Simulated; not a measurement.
# AgBi2Tb, r2SCAN +U: a self-consistent calculation at fixed positions

Program: an electronic-structure code (development build), plane waves with its own PAW datasets. The cell is a known structure type with other elements put in, at an estimated volume. It was generated, and needn't be a real material.

## Input

Lengths are in Å, energies in eV and positions fractional. Keys for the starting density, mixing and convergence are left out.

```yaml
crystal:
  lattice:
    - [4.57126323, 0.0, 0.0]
    - [0.0, 4.57126323, 0.0]
    - [0.0, 0.0, 4.47212687]
  atoms:
    - { symbol: Ag, position: [0.0, 0.0, 0.0] }
    - { symbol: Bi, position: [0.0, 0.5, 0.5] }
    - { symbol: Bi, position: [0.5, 0.0, 0.5] }
    - { symbol: Tb, position: [0.5, 0.5, 0.0] }
kpoints:
  mp_grid: { grid: [4, 4, 4], shift: [0.0, 0.0, 0.5] }
magnetization:
  spin_polarized: false
scf:
  occupations: { method: fermi_dirac }
hamiltonian:
  pseudopotentials: { kind: paw }
  xc: r2scan
  hubbard:
    projectors: all-electron-ortho-atomic
    sites: [{ species: Tb, l: f, u_eff: 2.93 }]
basis:
  ecutwfc: 500
```

## Result

- Free energy: -42378.0831 eV per cell, -10594.5208 eV per atom (its zero depends on the PAW datasets)
- Energy extrapolated to zero smearing: -42378.0343 eV per cell
- Valence electrons: 68
- k-points at the start of the run: 32 (the crystal's symmetry wasn't imposed)
- Spin: not polarised

Electrons near each atom are the smooth valence density's integral over a sphere (radii in Å: Ag 1.40, Bi 1.40, Tb 1.40). The spheres may overlap, only waves up to 11 Å⁻¹ are summed, and the values aren't ionic charges.

| Atom | Electrons |
|---|---|
| Ag 1 | 18.11 |
| Bi 2 | 13.01 |
| Bi 3 | 13.01 |
| Tb 4 | 16.84 |

Eigenvalues of the Hubbard occupation matrices (for one spin):

- Tb 4 4f: 0.04 0.06 0.08 1.00 1.00 1.00 1.00

Long-wave Fourier components of the smooth valence density, as its integral over the cell times exp(-iG·r), in electrons:

| h k l | d, Å | Re | Im |
|---|---|---|---|
| 0 1 0 | 4.571 | 0.94 | 0.00 |
| 1 0 0 | 4.571 | 0.95 | 0.00 |
| 0 0 1 | 4.472 | 8.45 | 0.00 |
| 1 1 0 | 3.232 | 8.32 | 0.00 |
| 1 -1 0 | 3.232 | 8.32 | 0.00 |
| 0 1 1 | 3.197 | 1.18 | 0.00 |
| 0 1 -1 | 3.197 | 1.18 | 0.00 |
| 1 0 1 | 3.197 | 1.17 | 0.00 |
| 1 0 -1 | 3.197 | 1.17 | 0.00 |
| 1 1 1 | 2.620 | 35.0 | 0.00 |
| 1 1 -1 | 2.620 | 35.0 | 0.00 |
| 1 -1 1 | 2.620 | 35.0 | 0.00 |
| 1 -1 -1 | 2.620 | 35.0 | 0.00 |
| 0 2 0 | 2.286 | 29.9 | 0.00 |

This state isn't known to be the ground state.
